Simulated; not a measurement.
# S8Na4As4, PBE: a self-consistent calculation at fixed positions

Program: an electronic-structure code (development build), plane waves with its own PAW datasets. The cell is strained, with displaced atoms. It was generated, and needn't be a real material.

## Input

Lengths are in Å, energies in eV and positions fractional. Keys for the starting density, mixing and convergence are left out.

```yaml
crystal:
  lattice:
    - [4.175999, 0.110903, 4.067126]
    - [0.063329, 11.415416, 0.239069]
    - [-3.820498, 0.066745, 4.136334]
  atoms:
    - { symbol: S, position: [0.597274, 0.126271, 0.219224] }
    - { symbol: S, position: [0.405548, 0.623271, 0.267532] }
    - { symbol: S, position: [0.398183, 0.875039, 0.779865] }
    - { symbol: S, position: [0.592319, 0.376064, 0.721369] }
    - { symbol: Na, position: [0.51077, 0.125791, 0.733798] }
    - { symbol: Na, position: [0.489694, 0.627251, 0.765683] }
    - { symbol: Na, position: [0.499741, 0.876421, 0.263289] }
    - { symbol: Na, position: [0.526064, 0.376448, 0.232397] }
    - { symbol: S, position: [0.016344, 0.159847, 0.624636] }
    - { symbol: S, position: [0.979778, 0.660748, 0.867133] }
    - { symbol: S, position: [0.973378, 0.839814, 0.368016] }
    - { symbol: S, position: [0.020724, 0.342634, 0.130662] }
    - { symbol: As, position: [0.966969, 0.138024, 0.225486] }
    - { symbol: As, position: [0.042111, 0.642517, 0.27264] }
    - { symbol: As, position: [0.036903, 0.860713, 0.774094] }
    - { symbol: As, position: [0.952218, 0.359789, 0.72233] }
kpoints:
  mp_grid: { grid: [3, 2, 3], shift: [0.0, 0.0, 0.0] }
magnetization:
  spin_polarized: false
scf:
  occupations: { method: fermi_dirac }
  lower_state_search: "off"
hamiltonian:
  pseudopotentials: { kind: paw }
  xc: pbe
basis:
  ecutwfc: 420
```

## Result

- Free energy: -32596.1284 eV per cell, -2037.2580 eV per atom (its zero depends on the PAW datasets)
- Energy extrapolated to zero smearing: -32596.1280 eV per cell
- Valence electrons: 144
- k-points at the start of the run: 10
- Spin: not polarised

Electrons near each atom are the smooth valence density's integral over a sphere (radii in Å: S 1.32, Na 1.40, As 1.40). The spheres may overlap, only waves up to 11 Å⁻¹ are summed, and the values aren't ionic charges.

| Atom | Electrons |
|---|---|
| S 1 | 5.40 |
| S 2 | 5.44 |
| S 3 | 5.44 |
| S 4 | 5.47 |
| Na 5 | 8.25 |
| Na 6 | 8.26 |
| Na 7 | 8.25 |
| Na 8 | 8.27 |
| S 9 | 5.35 |
| S 10 | 5.34 |
| S 11 | 5.34 |
| S 12 | 5.30 |
| As 13 | 14.09 |
| As 14 | 14.17 |
| As 15 | 14.14 |
| As 16 | 14.17 |

Long-wave Fourier components of the smooth valence density, as the integral over the cell of the density times exp(-iG·r), in electrons:

| h k l | d, Å | Re | Im |
|---|---|---|---|
| 0 1 0 | 11.407 | 0.27 | 0.28 |
| 1 0 0 | 5.824 | 21.7 | 1.58 |
| 0 2 0 | 5.704 | -17.8 | 0.12 |
| 0 0 1 | 5.628 | 0.34 | -0.23 |
| 1 1 0 | 5.267 | 17.5 | -0.32 |
| 1 -1 0 | 5.111 | -16.1 | -0.78 |
| 0 1 1 | 5.093 | -1.52 | 0.56 |
| 0 1 -1 | 5.003 | -1.66 | 0.73 |
| 1 2 0 | 4.152 | -17.3 | -0.05 |
| 1 0 1 | 4.100 | -0.60 | -0.77 |
| 0 2 1 | 4.052 | -20.8 | -0.68 |
| 1 -2 0 | 4.002 | -12.3 | -0.08 |
| 1 0 -1 | 3.996 | -0.63 | -0.21 |
| 0 2 -1 | 3.962 | 20.8 | 0.16 |

This state isn't known to be the ground state.
